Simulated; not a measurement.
# Cr4Te4, r2SCAN: a self-consistent calculation at fixed positions

Program: an electronic-structure code (development build), plane waves with its own PAW datasets. The cell is a known structure type with other elements put in, at an estimated volume. It was generated, and needn't be a real material.

## Input

Lengths are in Å, energies in eV and positions fractional. Keys for the starting density, mixing and convergence are left out.

```yaml
crystal:
  lattice:
    - [6.831236, 0.0, 0.0]
    - [0.0, 6.171113, 0.0]
    - [0.0, 0.0, 3.599624]
  atoms:
    - { symbol: Cr, position: [0.16, 0.0, 0.25] }
    - { symbol: Cr, position: [0.84, 0.0, 0.75] }
    - { symbol: Cr, position: [0.66, 0.5, 0.75] }
    - { symbol: Cr, position: [0.34, 0.5, 0.25] }
    - { symbol: Te, position: [0.63, 0.2, 0.25] }
    - { symbol: Te, position: [0.37, 0.8, 0.75] }
    - { symbol: Te, position: [0.13, 0.3, 0.75] }
    - { symbol: Te, position: [0.87, 0.7, 0.25] }
kpoints:
  mp_grid: { grid: [3, 3, 5], shift: [0.0, 0.5, 0.5] }
magnetization:
  spin_polarized: false
scf:
  occupations: { method: fermi_dirac }
  lower_state_search: "off"
hamiltonian:
  pseudopotentials: { kind: paw }
  xc: r2scan
basis:
  ecutwfc: 500
```

## Result

- Free energy: -41505.1658 eV per cell, -5188.1457 eV per atom (its zero depends on the PAW datasets)
- Energy extrapolated to zero smearing: -41504.9136 eV per cell
- Valence electrons: 120
- k-points at the start of the run: 12
- Spin: not polarised

Electrons near each atom are the smooth valence density's integral over a sphere (radii in Å: Cr 1.40, Te 1.40). The spheres may overlap, only waves up to 11 Å⁻¹ are summed, and the values aren't ionic charges.

| Atom | Electrons |
|---|---|
| Cr 1 | 13.49 |
| Cr 2 | 13.49 |
| Cr 3 | 13.49 |
| Cr 4 | 13.49 |
| Te 5 | 14.34 |
| Te 6 | 14.34 |
| Te 7 | 14.34 |
| Te 8 | 14.34 |

Long-wave Fourier components of the smooth valence density, as the integral over the cell of the density times exp(-iG·r), in electrons:

| h k l | d, Å | Re | Im |
|---|---|---|---|
| 1 1 0 | 4.579 | 14.4 | 0.00 |
| 1 -1 0 | 4.579 | 14.4 | 0.00 |
| 2 0 0 | 3.416 | -19.8 | 0.00 |
| 1 0 1 | 3.185 | -4.23 | 0.00 |
| 1 0 -1 | 3.185 | 4.23 | 0.00 |
| 0 2 0 | 3.086 | 7.26 | 0.00 |
| 2 1 0 | 2.988 | -35.4 | 0.00 |
| 2 -1 0 | 2.988 | 35.4 | 0.00 |
| 1 1 1 | 2.830 | 23.2 | 0.00 |
| 1 1 -1 | 2.830 | -23.2 | 0.00 |
| 1 -1 1 | 2.830 | -23.2 | 0.00 |
| 1 -1 -1 | 2.830 | 23.2 | 0.00 |
| 1 2 0 | 2.812 | 15.2 | 0.00 |
| 1 -2 0 | 2.812 | -15.2 | 0.00 |

This state isn't known to be the ground state. Spin polarisation was switched off, and a magnetic state may lie much lower.
